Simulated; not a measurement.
# Sc3GeB, r2SCAN: a self-consistent calculation at fixed positions

Program: an electronic-structure code (development build), plane waves with its own PAW datasets. The cell is a known structure type with other elements put in, at an estimated volume, with no exact symmetry. It was generated, and needn't be a real material.

## Input

Lengths are in Å, energies in eV and positions fractional. Keys for the starting density, mixing and convergence are left out.

```yaml
crystal:
  lattice:
    - [4.50392709, -0.09032623, 0.02416222]
    - [-0.09032623, 4.3868395, -0.09051548]
    - [0.02416222, -0.09051548, 4.46635751]
  atoms:
    - { symbol: Sc, position: [0.991228, 0.478334, 0.474196] }
    - { symbol: Sc, position: [0.515216, 0.008825, 0.48514] }
    - { symbol: Sc, position: [0.477067, 0.504471, 0.037824] }
    - { symbol: Ge, position: [0.007293, 0.965437, 0.987154] }
    - { symbol: B, position: [0.505132, 0.522325, 0.505532] }
kpoints:
  mp_grid: { grid: [4, 4, 4], shift: [0.5, 0.5, 0.5] }
magnetization:
  spin_polarized: false
scf:
  occupations: { method: fermi_dirac }
  lower_state_search: "off"
hamiltonian:
  pseudopotentials: { kind: paw }
  xc: r2scan
basis:
  ecutwfc: 500
```

## Result

- Free energy: -10883.5164 eV per cell, -2176.7033 eV per atom (its zero depends on the PAW datasets)
- Energy extrapolated to zero smearing: -10883.5000 eV per cell
- Valence electrons: 50
- k-points at the start of the run: 32
- Spin: not polarised

Electrons near each atom are the smooth valence density's integral over a sphere (radii in Å: Sc 1.40, Ge 1.40, B 1.15). The spheres may overlap, only waves up to 11 Å⁻¹ are summed, and the values aren't ionic charges.

| Atom | Electrons |
|---|---|
| Sc 1 | 9.75 |
| Sc 2 | 9.82 |
| Sc 3 | 9.79 |
| Ge 4 | 12.93 |
| B 5 | 3.23 |

Long-wave Fourier components of the smooth valence density, as its integral over the cell times exp(-iG·r), in electrons:

| h k l | d, Å | Re | Im |
|---|---|---|---|
| 1 0 0 | 4.501 | 1.11 | -0.40 |
| 0 0 1 | 4.463 | 0.90 | -3.08 |
| 0 1 0 | 4.381 | 0.86 | 1.51 |
| 1 -1 0 | 3.205 | 4.85 | -0.52 |
| 0 1 -1 | 3.192 | 5.36 | 0.57 |
| 1 0 1 | 3.184 | 5.43 | -0.54 |
| 1 0 -1 | 3.154 | 5.54 | -4.29 |
| 1 1 0 | 3.078 | 5.12 | 1.88 |
| 0 1 1 | 3.065 | 4.60 | 5.96 |
| 1 -1 1 | 2.649 | 24.5 | -1.34 |
| 1 1 -1 | 2.560 | 23.5 | 1.71 |
| 1 -1 -1 | 2.559 | 22.8 | -2.92 |
| 1 1 1 | 2.508 | 23.0 | 3.23 |
| 2 0 0 | 2.251 | 22.6 | 0.15 |

This state isn't known to be the ground state.
